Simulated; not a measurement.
# O10Si4, PBE: a self-consistent calculation at fixed positions

Program: an electronic-structure code (development build), plane waves with its own PAW datasets. The cell is a known structure type with other elements put in, at an estimated volume. It was generated, and needn't be a real material.

## Input

Lengths are in Å, energies in eV and positions fractional. Keys for the starting density, mixing and convergence are left out.

```yaml
crystal:
  lattice:
    - [0.0, 4.407357, 0.0]
    - [5.608367, -2.203678, 0.0]
    - [0.657865, 0.0, -4.853551]
  atoms:
    - { symbol: O, position: [0.192, 0.198, 0.564] }
    - { symbol: O, position: [0.994, 0.802, 0.936] }
    - { symbol: O, position: [0.808, 0.802, 0.436] }
    - { symbol: O, position: [0.006, 0.198, 0.064] }
    - { symbol: O, position: [0.818, 0.444, 0.7] }
    - { symbol: O, position: [0.374, 0.556, 0.8] }
    - { symbol: O, position: [0.182, 0.556, 0.3] }
    - { symbol: O, position: [0.626, 0.444, 0.2] }
    - { symbol: O, position: [0.591, 0.0, 0.75] }
    - { symbol: O, position: [0.409, 0.0, 0.25] }
    - { symbol: Si, position: [0.4163, 0.2246, 0.9257] }
    - { symbol: Si, position: [0.1917, 0.7754, 0.5743] }
    - { symbol: Si, position: [0.5837, 0.7754, 0.0743] }
    - { symbol: Si, position: [0.8083, 0.2246, 0.4257] }
kpoints:
  mp_grid: { grid: [5, 3, 4], shift: [0.5, 0.0, 0.0] }
magnetization:
  spin_polarized: false
scf:
  occupations: { method: fermi_dirac }
  lower_state_search: "off"
hamiltonian:
  pseudopotentials: { kind: paw }
  xc: pbe
basis:
  ecutwfc: 420
```

## Result

- Free energy: -8206.6369 eV per cell, -586.1884 eV per atom (its zero depends on the PAW datasets)
- Energy extrapolated to zero smearing: -8206.4758 eV per cell
- Valence electrons: 76
- k-points at the start of the run: 31
- Spin: not polarised

Electrons near each atom are the smooth valence density's integral over a sphere (radii in Å: O 0.95, Si 1.40). The spheres may overlap, only waves up to 11 Å⁻¹ are summed, and the values aren't ionic charges.

| Atom | Electrons |
|---|---|
| O 1 | 5.58 |
| O 2 | 5.58 |
| O 3 | 5.58 |
| O 4 | 5.58 |
| O 5 | 5.57 |
| O 6 | 5.57 |
| O 7 | 5.57 |
| O 8 | 5.57 |
| O 9 | 5.75 |
| O 10 | 5.75 |
| Si 11 | 4.15 |
| Si 12 | 4.15 |
| Si 13 | 4.15 |
| Si 14 | 4.15 |

Long-wave Fourier components of the smooth valence density, as its integral over the cell times exp(-iG·r), in electrons:

| h k l | d, Å | Re | Im |
|---|---|---|---|
| 0 1 0 | 5.558 | -1.06 | 0.00 |
| 1 0 0 | 4.097 | 0.71 | 0.00 |
| 1 -1 0 | 4.097 | 0.71 | 0.00 |
| 1 0 1 | 3.210 | -2.18 | 0.00 |
| 1 -1 -1 | 3.210 | 2.18 | 0.00 |
| 1 -1 1 | 3.057 | -2.53 | 0.00 |
| 1 0 -1 | 3.057 | 2.53 | 0.00 |
| 1 1 0 | 2.836 | -3.74 | 0.00 |
| 1 -2 0 | 2.836 | -3.74 | 0.00 |
| 0 2 0 | 2.779 | 5.24 | 0.00 |
| 1 1 1 | 2.566 | 7.28 | 0.00 |
| 1 -2 -1 | 2.566 | -7.28 | 0.00 |
| 0 0 2 | 2.427 | -8.43 | 0.00 |
| 1 1 -1 | 2.346 | 9.56 | 0.00 |

This state isn't known to be the ground state.
